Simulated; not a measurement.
# Rh8Si4, r2SCAN with spin-orbit coupling: a self-consistent calculation at fixed positions

Program: an electronic-structure code (development build), plane waves with its own PAW datasets. The cell is a known structure type with other elements put in, at an estimated volume. It was generated, and needn't be a real material.

## Input

Lengths are in Å, energies in eV and positions fractional. Keys for the starting density, mixing and convergence are left out.

```yaml
crystal:
  lattice:
    - [5.858426, 0.0, 0.0]
    - [0.0, 4.301944, 0.0]
    - [0.0, 0.0, 8.041825]
  atoms:
    - { symbol: Rh, position: [0.167, 0.25, 0.577] }
    - { symbol: Rh, position: [0.333, 0.75, 0.077] }
    - { symbol: Rh, position: [0.667, 0.25, 0.923] }
    - { symbol: Rh, position: [0.833, 0.75, 0.423] }
    - { symbol: Rh, position: [0.026, 0.25, 0.2] }
    - { symbol: Rh, position: [0.474, 0.75, 0.7] }
    - { symbol: Rh, position: [0.526, 0.25, 0.3] }
    - { symbol: Rh, position: [0.974, 0.75, 0.8] }
    - { symbol: Si, position: [0.73, 0.25, 0.6] }
    - { symbol: Si, position: [0.77, 0.75, 0.1] }
    - { symbol: Si, position: [0.23, 0.25, 0.9] }
    - { symbol: Si, position: [0.27, 0.75, 0.4] }
kpoints:
  mp_grid: { grid: [3, 4, 3], shift: [0.0, 0.5, 0.0] }
magnetization:
  noncollinear: true
  spin_orbit: true
scf:
  occupations: { method: fermi_dirac }
hamiltonian:
  pseudopotentials: { kind: paw_fr }
  xc: r2scan
basis:
  ecutwfc: 500
```

## Result

- Free energy: -53825.4176 eV per cell, -4485.4515 eV per atom (its zero depends on the PAW datasets)
- Energy extrapolated to zero smearing: -53825.2374 eV per cell
- Valence electrons: 152
- k-points at the start of the run: 8
- Spin: spinor wavefunctions, with every site's spin moment under 0.01 μB

Electrons near each atom are the smooth valence density's integral over a sphere (radii in Å: Rh 1.40, Si 1.40). The spheres may overlap, only waves up to 11 Å⁻¹ are summed, and the values aren't ionic charges.

| Atom | Electrons |
|---|---|
| Rh 1 | 16.10 |
| Rh 2 | 16.10 |
| Rh 3 | 16.10 |
| Rh 4 | 16.10 |
| Rh 5 | 15.98 |
| Rh 6 | 15.98 |
| Rh 7 | 15.98 |
| Rh 8 | 15.98 |
| Si 9 | 3.19 |
| Si 10 | 3.19 |
| Si 11 | 3.19 |
| Si 12 | 3.19 |

Long-wave Fourier components of the smooth valence density, as its integral over the cell times exp(-iG·r), in electrons:

| h k l | d, Å | Re | Im |
|---|---|---|---|
| 1 0 1 | 4.735 | -6.67 | 0.00 |
| 1 0 -1 | 4.735 | -6.67 | 0.00 |
| 0 0 2 | 4.021 | -10.1 | 0.00 |
| 0 1 1 | 3.793 | -20.4 | 0.00 |
| 0 1 -1 | 3.793 | 20.4 | 0.00 |
| 1 0 2 | 3.315 | -32.6 | 0.00 |
| 1 0 -2 | 3.315 | 32.6 | 0.00 |
| 1 1 1 | 3.184 | 28.4 | 0.00 |
| 1 1 -1 | 3.184 | 28.4 | 0.00 |
| 1 -1 1 | 3.184 | -28.4 | 0.00 |
| 1 -1 -1 | 3.184 | -28.4 | 0.00 |
| 2 0 0 | 2.929 | 15.1 | 0.00 |
| 2 0 1 | 2.752 | 4.30 | 0.00 |
| 2 0 -1 | 2.752 | -4.30 | 0.00 |

This state isn't known to be the ground state.
